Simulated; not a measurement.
# Ga2InAl2, PBE: a self-consistent calculation at fixed positions

Program: an electronic-structure code (development build), plane waves with its own PAW datasets. The cell is a known structure type with other elements put in, then strained and with its atoms displaced. It was generated, and needn't be a real material.

## Input

Lengths are in Å, energies in eV and positions fractional. Keys for the starting density, mixing and convergence are left out.

```yaml
crystal:
  lattice:
    - [-0.029059, 4.251682, -0.057143]
    - [4.285884, -0.029059, -0.00445]
    - [2.134142, 2.184878, -5.619164]
  atoms:
    - { symbol: Ga, position: [0.43831, 0.445102, 0.192398] }
    - { symbol: Ga, position: [0.612934, 0.58695, 0.736628] }
    - { symbol: In, position: [0.961167, 0.032809, 0.033274] }
    - { symbol: Al, position: [0.7391, 0.233573, 0.513874] }
    - { symbol: Al, position: [0.327519, 0.718382, 0.564327] }
kpoints:
  mp_grid: { grid: [5, 5, 3], shift: [0.5, 0.5, 0.0] }
magnetization:
  spin_polarized: false
scf:
  occupations: { method: fermi_dirac }
  lower_state_search: "off"
hamiltonian:
  pseudopotentials: { kind: paw }
  xc: pbe
basis:
  ecutwfc: 420
```

## Result

- Free energy: -14235.5138 eV per cell, -2847.1028 eV per atom (its zero depends on the PAW datasets)
- Energy extrapolated to zero smearing: -14235.4791 eV per cell
- Valence electrons: 45
- k-points at the start of the run: 38
- Spin: not polarised

Electrons near each atom are the smooth valence density's integral over a sphere (radii in Å: Ga 1.40, In 1.40, Al 1.40). The spheres may overlap, only waves up to 11 Å⁻¹ are summed, and the values aren't ionic charges.

| Atom | Electrons |
|---|---|
| Ga 1 | 11.95 |
| Ga 2 | 12.60 |
| In 3 | 11.35 |
| Al 4 | 2.13 |
| Al 5 | 2.59 |

Long-wave Fourier components of the smooth valence density, as its integral over the cell times exp(-iG·r), in electrons:

| h k l | d, Å | Re | Im |
|---|---|---|---|
| 0 0 1 | 5.587 | 10.1 | -0.63 |
| 1 0 1 | 4.008 | -2.93 | -1.02 |
| 0 1 1 | 4.005 | -3.15 | -5.16 |
| 0 1 0 | 3.998 | -9.70 | 0.01 |
| 1 0 0 | 3.938 | -9.12 | 5.18 |
| 1 -1 0 | 3.039 | 24.1 | 2.59 |
| 1 1 1 | 2.997 | 23.1 | -1.58 |
| 1 0 2 | 2.839 | 18.2 | 2.49 |
| 0 1 2 | 2.814 | 18.4 | 0.25 |
| 0 1 -1 | 2.808 | 12.3 | -1.55 |
| 0 0 2 | 2.793 | -8.13 | -10.4 |
| 1 0 -1 | 2.765 | 12.8 | 0.53 |
| 1 -1 1 | 2.689 | 10.8 | 2.06 |
| 1 1 2 | 2.664 | 1.54 | -3.62 |

This state isn't known to be the ground state.
